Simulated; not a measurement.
# Cr2Nd2O8, r2SCAN: a self-consistent calculation at fixed positions

Program: an electronic-structure code (development build), plane waves with its own PAW datasets. The cell is a known structure type with other elements put in, at an estimated volume. It was generated, and needn't be a real material.

## Input

Lengths are in Å, energies in eV and positions fractional. Keys for the starting density, mixing and convergence are left out.

```yaml
crystal:
  lattice:
    - [0.0, 5.30111655, 0.0]
    - [5.30111655, 0.0, 0.0]
    - [2.65055828, 2.65055828, -5.69668068]
  atoms:
    - { symbol: Cr, position: [0.375, 0.125, 0.75] }
    - { symbol: Cr, position: [0.625, 0.875, 0.25] }
    - { symbol: Nd, position: [0.875, 0.625, 0.75] }
    - { symbol: Nd, position: [0.125, 0.375, 0.25] }
    - { symbol: O, position: [0.21293, 0.37657, 0.57594] }
    - { symbol: O, position: [0.87657, 0.21113, 0.07594] }
    - { symbol: O, position: [0.71113, 0.04749, 0.57594] }
    - { symbol: O, position: [0.54749, 0.71293, 0.07594] }
    - { symbol: O, position: [0.78707, 0.62343, 0.42406] }
    - { symbol: O, position: [0.12343, 0.78887, 0.92406] }
    - { symbol: O, position: [0.28887, 0.95251, 0.42406] }
    - { symbol: O, position: [0.45251, 0.28707, 0.92406] }
kpoints:
  mp_grid: { grid: [4, 4, 3], shift: [0.0, 0.0, 0.5] }
magnetization:
  spin_polarized: false
scf:
  occupations: { method: fermi_dirac }
  lower_state_search: standard
hamiltonian:
  pseudopotentials: { kind: paw }
  xc: r2scan
total_charge: 2
basis:
  ecutwfc: 500
```

## Result

- Free energy: -26025.8479 eV per cell, -2168.8207 eV per atom (its zero depends on the PAW datasets)
- Energy extrapolated to zero smearing: -26025.4243 eV per cell
- Valence electrons: 102
- k-points at the start of the run: 26
- Spin: not polarised

Electrons near each atom are the smooth valence density's integral over a sphere (radii in Å: Cr 1.40, Nd 1.40, O 0.95). The spheres may overlap, only waves up to 11 Å⁻¹ are summed, and the values aren't ionic charges.

| Atom | Electrons |
|---|---|
| Cr 1 | 13.92 |
| Cr 2 | 13.92 |
| Nd 3 | 11.21 |
| Nd 4 | 11.21 |
| O 5 | 5.55 |
| O 6 | 5.56 |
| O 7 | 5.55 |
| O 8 | 5.55 |
| O 9 | 5.55 |
| O 10 | 5.56 |
| O 11 | 5.55 |
| O 12 | 5.55 |

Long-wave Fourier components of the smooth valence density, as its integral over the cell times exp(-iG·r), in electrons:

| h k l | d, Å | Re | Im |
|---|---|---|---|
| 0 1 0 | 4.806 | 5.03 | 0.00 |
| 1 0 0 | 4.806 | -5.02 | 0.00 |
| 0 1 1 | 4.806 | 5.02 | 0.00 |
| 1 0 1 | 4.806 | 5.03 | 0.00 |
| 1 1 0 | 3.131 | -32.1 | 0.00 |
| 1 1 2 | 3.131 | 32.1 | 0.00 |
| 1 -1 1 | 3.131 | 32.1 | 0.00 |
| 1 -1 -1 | 3.131 | -32.1 | 0.00 |
| 0 1 2 | 3.087 | -9.63 | 0.00 |
| 0 1 -1 | 3.087 | -9.62 | 0.00 |
| 1 0 2 | 3.087 | 9.62 | 0.00 |
| 1 0 -1 | 3.087 | -9.62 | 0.00 |
| 0 0 2 | 2.848 | -9.76 | 0.00 |
| 0 2 1 | 2.651 | 3.59 | 0.00 |

This state isn't known to be the ground state.
